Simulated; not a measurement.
# Sb4Cu2, PBE0: a self-consistent calculation at fixed positions

Program: an electronic-structure code (development build), plane waves with its own PAW datasets. The cell is a known structure type with other elements put in, at an estimated volume. It was generated, and needn't be a real material.

## Input

Lengths are in Å, energies in eV and positions fractional. Keys for the starting density, mixing and convergence are left out.

```yaml
crystal:
  lattice:
    - [-3.32010089, 3.32010089, 2.90035165]
    - [3.32010089, -3.32010089, 2.90035165]
    - [3.32010089, 3.32010089, -2.90035165]
  atoms:
    - { symbol: Sb, position: [0.65156, 0.15156, 0.80312] }
    - { symbol: Sb, position: [0.15156, 0.34844, 0.5] }
    - { symbol: Sb, position: [0.34844, 0.84844, 0.19688] }
    - { symbol: Sb, position: [0.84844, 0.65156, 0.5] }
    - { symbol: Cu, position: [0.25, 0.25, 0.0], spin: 1.0 }
    - { symbol: Cu, position: [0.75, 0.75, 0.0], spin: 1.0 }
kpoints:
  mp_grid: { grid: [3, 3, 2], shift: [0, 0, 0] }
magnetization:
  spin_polarized: true
scf:
  occupations: { method: methfessel_paxton, width: 0.0154 }
hamiltonian:
  pseudopotentials: { kind: paw }
  xc: pbe0
basis:
  ecutwfc: 420
```

## Result

The hybrid ran on the mesh above. Its free energy and density were then corrected to a 4×4×4 mesh, by adding the change that a PBE run showed between the two meshes.

- Free energy: -39198.8562 eV per cell, -6533.1427 eV per atom (its zero depends on the PAW datasets)
- Valence electrons: 98
- Spin: collinear
- Total spin moment of the cell: about 0.1 μB

Electrons near each atom are the smooth valence density's integral over a sphere (radii in Å: Sb 1.40, Cu 1.40). The spheres may overlap, only waves up to 11 Å⁻¹ are summed, and the values aren't ionic charges. The spin moments are the program's own, from other spheres that don't overlap.

| Atom | Electrons | Spin moment, μB |
|---|---|---|
| Sb 1 | 12.98 | 0.01 |
| Sb 2 | 12.98 | 0.01 |
| Sb 3 | 12.98 | 0.01 |
| Sb 4 | 12.98 | 0.01 |
| Cu 5 | 18.37 | 0.01 |
| Cu 6 | 18.37 | 0.01 |

Long-wave Fourier components of the smooth valence density, as its integral over the cell times exp(-iG·r), in electrons:

| h k l | d, Å | Re | Im |
|---|---|---|---|
| 0 0 1 | 4.695 | 18.0 | 0.00 |
| 1 -1 0 | 4.695 | 18.0 | 0.00 |
| 1 -1 1 | 3.320 | 17.9 | 0.00 |
| 1 -1 -1 | 3.320 | 17.9 | 0.00 |
| 1 1 -1 | 2.900 | 5.57 | 0.00 |
| 0 1 1 | 2.643 | 24.3 | 0.00 |
| 0 1 -2 | 2.643 | -24.3 | 0.00 |
| 1 0 1 | 2.643 | -24.3 | 0.00 |
| 1 0 -2 | 2.643 | 24.3 | 0.00 |
| 1 -2 0 | 2.643 | -24.3 | 0.00 |
| 1 -2 1 | 2.643 | 24.3 | 0.00 |
| 2 -1 0 | 2.643 | 24.3 | 0.00 |
| 2 -1 -1 | 2.643 | -24.3 | 0.00 |
| 0 2 -1 | 2.467 | -36.4 | 0.00 |

This state isn't known to be the ground state.
